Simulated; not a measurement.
# K2PdO3, r2SCAN with spin-orbit coupling: a self-consistent calculation at fixed positions

Program: an electronic-structure code (development build), plane waves with its own PAW datasets. The cell is a known structure type with other elements put in, at an estimated volume. It was generated, and needn't be a real material.

## Input

Lengths are in Å, energies in eV and positions fractional. Keys for the starting density, mixing and convergence are left out.

```yaml
crystal:
  lattice:
    - [0.0, 0.0, 3.880937]
    - [0.0, -4.127581, 0.0]
    - [6.745256, 2.06379, -1.940469]
  atoms:
    - { symbol: K, position: [0.3539, 0.3539, 0.7078] }
    - { symbol: K, position: [0.6461, 0.6461, 0.2922] }
    - { symbol: Pd, position: [0.0, 0.0, 0.0], spin: 1, spin_axis: [-0.79243, 0.39534, 0.4645] }
    - { symbol: O, position: [0.0, 0.5, 0.0] }
    - { symbol: O, position: [0.1519, 0.1519, 0.3038] }
    - { symbol: O, position: [0.8481, 0.8481, 0.6962] }
kpoints:
  mp_grid: { grid: [5, 5, 3], shift: [0.5, 0.5, 0.5] }
magnetization:
  noncollinear: true
  spin_orbit: true
scf:
  occupations: { method: fermi_dirac }
hamiltonian:
  pseudopotentials: { kind: paw_fr }
  xc: r2scan
basis:
  ecutwfc: 500
```

## Result

- Free energy: -11765.6795 eV per cell, -1960.9466 eV per atom (its zero depends on the PAW datasets)
- Energy extrapolated to zero smearing: -11765.6246 eV per cell
- Valence electrons: 54
- k-points at the start of the run: 38
- Spin: spinor wavefunctions
- Total spin moment of the cell: about (-1.6, 0.8, 0.9) μB

Electrons near each atom are the smooth valence density's integral over a sphere (radii in Å: K 1.40, Pd 1.40, O 0.95). The spheres may overlap, only waves up to 11 Å⁻¹ are summed, and the values aren't ionic charges. The spin moments are the program's own, under a smooth weight round each atom that overlaps its neighbours', so an atom can show some of a neighbour's spin and they needn't add up to the total.

| Atom | Electrons | Spin moment (x, y, z), μB |
|---|---|---|
| K 1 | 7.87 | 0.00, 0.00, 0.00 |
| K 2 | 7.87 | 0.00, 0.00, 0.00 |
| Pd 3 | 17.26 | -0.44, 0.22, 0.26 |
| O 4 | 5.57 | -0.26, 0.13, 0.15 |
| O 5 | 5.47 | -0.42, 0.21, 0.25 |
| O 6 | 5.47 | -0.42, 0.21, 0.25 |

Long-wave Fourier components of the smooth valence density, as its integral over the cell times exp(-iG·r), in electrons:

| h k l | d, Å | Re | Im |
|---|---|---|---|
| 0 0 1 | 6.745 | 14.1 | 0.00 |
| 0 1 0 | 3.947 | 6.82 | 0.00 |
| 0 1 -1 | 3.947 | 6.82 | 0.00 |
| 1 0 -1 | 3.730 | 16.8 | 0.00 |
| 1 0 0 | 3.730 | 16.8 | 0.00 |
| 0 0 2 | 3.373 | 0.06 | 0.00 |
| 0 1 1 | 3.041 | 7.94 | 0.00 |
| 0 1 -2 | 3.041 | 7.94 | 0.00 |
| 1 0 -2 | 2.938 | 16.3 | 0.00 |
| 1 0 1 | 2.938 | 16.3 | 0.00 |
| 1 1 -1 | 2.827 | 24.7 | 0.00 |
| 1 -1 0 | 2.827 | 24.7 | 0.00 |
| 1 -1 -1 | 2.608 | 1.14 | 0.00 |
| 1 1 -2 | 2.608 | 1.14 | 0.00 |

This state isn't known to be the ground state.
